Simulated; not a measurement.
# KCl, a composed functional: a self-consistent calculation at fixed positions

Program: an electronic-structure code (development build), plane waves with its own PAW datasets. The cell is a known structure type with other elements put in, at an estimated volume, with no exact symmetry. It was generated, and needn't be a real material.

## Input

Lengths are in Å, energies in eV and positions fractional. Keys for the starting density, mixing and convergence are left out.

```yaml
crystal:
  lattice:
    - [-0.00566745, 3.17708103, 3.21628684]
    - [3.17056519, 0.02811171, 3.18250768]
    - [3.16317149, 3.13590919, 0.03550439]
  atoms:
    - { symbol: K, position: [0.933854, 0.042274, 0.008761] }
    - { symbol: Cl, position: [0.504689, 0.466177, 0.485919] }
kpoints:
  mp_grid: { grid: [5, 5, 5], shift: [0.0, 0.5, 0.0] }
magnetization:
  spin_polarized: false
scf:
  occupations: { method: fermi_dirac }
  lower_state_search: "off"
hamiltonian:
  pseudopotentials: { kind: paw }
  xc: { exchange: slater, correlation: pbe }
basis:
  ecutwfc: 420
```

## Result

- Free energy: -2505.2482 eV per cell, -1252.6241 eV per atom (its zero depends on the PAW datasets)
- Energy extrapolated to zero smearing: -2505.2482 eV per cell
- Valence electrons: 16
- k-points at the start of the run: 63
- Spin: not polarised

Electrons near each atom are the smooth valence density's integral over a sphere (radii in Å: K 1.40, Cl 1.28). The spheres may overlap, only waves up to 11 Å⁻¹ are summed, and the values aren't ionic charges.

| Atom | Electrons |
|---|---|
| K 1 | 7.83 |
| Cl 2 | 6.16 |

Long-wave Fourier components of the smooth valence density, as its integral over the cell times exp(-iG·r), in electrons:

| h k l | d, Å | Re | Im |
|---|---|---|---|
| 1 0 0 | 3.685 | 0.90 | 2.53 |
| 1 1 1 | 3.676 | 1.54 | -0.65 |
| 0 1 0 | 3.633 | 1.31 | -2.49 |
| 0 0 1 | 3.621 | 1.42 | -0.72 |
| 1 1 0 | 3.181 | 9.00 | 1.49 |
| 0 1 1 | 3.170 | 8.64 | -0.52 |
| 1 0 1 | 3.142 | 8.66 | 2.07 |
| 2 1 1 | 2.260 | 5.05 | 2.23 |
| 1 2 1 | 2.246 | 5.22 | 0.30 |
| 1 0 -1 | 2.245 | 5.09 | 1.38 |
| 1 -1 0 | 2.236 | 4.60 | 1.77 |
| 1 1 2 | 2.227 | 5.28 | 0.81 |
| 0 1 -1 | 2.211 | 5.24 | -0.49 |
| 2 1 0 | 1.927 | 1.15 | 1.29 |

This state isn't known to be the ground state.
